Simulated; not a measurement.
# Pb3Tb, PBE: a self-consistent calculation at fixed positions

Program: an electronic-structure code (development build), plane waves with its own PAW datasets. The cell is strained, with displaced atoms. It was generated, and needn't be a real material.

## Input

Lengths are in Å, energies in eV and positions fractional. Keys for the starting density, mixing and convergence are left out.

```yaml
crystal:
  lattice:
    - [4.968532, 0.000995, 0.001395]
    - [0.000995, 4.968221, -0.001766]
    - [0.001395, -0.001766, 4.969634]
  atoms:
    - { symbol: Pb, position: [0.012221, 0.500783, 0.496359] }
    - { symbol: Pb, position: [0.512422, 0.001551, 0.506997] }
    - { symbol: Pb, position: [0.513622, 0.499755, 0.999935] }
    - { symbol: Tb, position: [0.00121, 0.010764, 0.005815], spin: 6, spin_axis: [1.0, 0.0, 0.0] }
kpoints:
  mp_grid: { grid: [4, 4, 4], shift: [0.5, 0.5, 0.5] }
magnetization:
  noncollinear: true
  spin_orbit: false
  spin_spiral: { q: [0.0, 0.0, 0.5] }
scf:
  occupations: { method: cold, width: 0.1395 }
hamiltonian:
  pseudopotentials: { kind: paw }
  xc: pbe
basis:
  ecutwfc: 420
```

## Result

- Free energy: -45664.2937 eV per cell, -11416.0734 eV per atom (its zero depends on the PAW datasets)
- Energy extrapolated to zero smearing: -45664.2904 eV per cell
- Valence electrons: 61
- k-points at the start of the run: 32
- Spin: spinor wavefunctions

Electrons near each atom are the smooth valence density's integral over a sphere (radii in Å: Pb 1.40, Tb 1.40). The spheres may overlap, only waves up to 11 Å⁻¹ are summed, and the values aren't ionic charges. The spin moments are the program's own, under a smooth weight round each atom that overlaps its neighbours', so an atom can show some of a neighbour's spin and they needn't add up to the total. Each is in the spiral's frame at its atom.

| Atom | Electrons | Spin moment (x, y, z), μB |
|---|---|---|
| Pb 1 | 12.01 | 0.00, 0.00, 0.00 |
| Pb 2 | 12.01 | 0.00, 0.00, 0.00 |
| Pb 3 | 12.01 | -0.01, 0.00, 0.00 |
| Tb 4 | 16.69 | 5.45, 0.00, 0.00 |

Long-wave Fourier components of the smooth valence density, as its integral over the cell times exp(-iG·r), in electrons:

| h k l | d, Å | Re | Im |
|---|---|---|---|
| 0 0 1 | 4.970 | 4.43 | -0.33 |
| 1 0 0 | 4.968 | 4.48 | 0.83 |
| 0 1 0 | 4.968 | 4.40 | -1.11 |
| 0 1 -1 | 3.515 | 4.12 | -0.95 |
| 1 0 1 | 3.515 | 4.09 | -0.41 |
| 1 1 0 | 3.514 | 4.12 | -0.22 |
| 1 0 -1 | 3.513 | 4.19 | 1.69 |
| 1 -1 0 | 3.513 | 4.11 | 1.25 |
| 0 1 1 | 3.512 | 4.06 | -0.74 |
| 1 -1 1 | 2.870 | 32.4 | -1.49 |
| 1 1 -1 | 2.869 | 32.4 | -2.08 |
| 1 1 1 | 2.869 | 32.3 | -3.19 |
| 1 -1 -1 | 2.867 | 32.3 | -0.38 |
| 0 0 2 | 2.485 | 27.6 | -0.96 |

A later search on this cell and these settings reached a state 2.0 meV per atom lower, so the state above isn't the ground state. An open f shell has many self-consistent states, and a run often ends in a higher one.
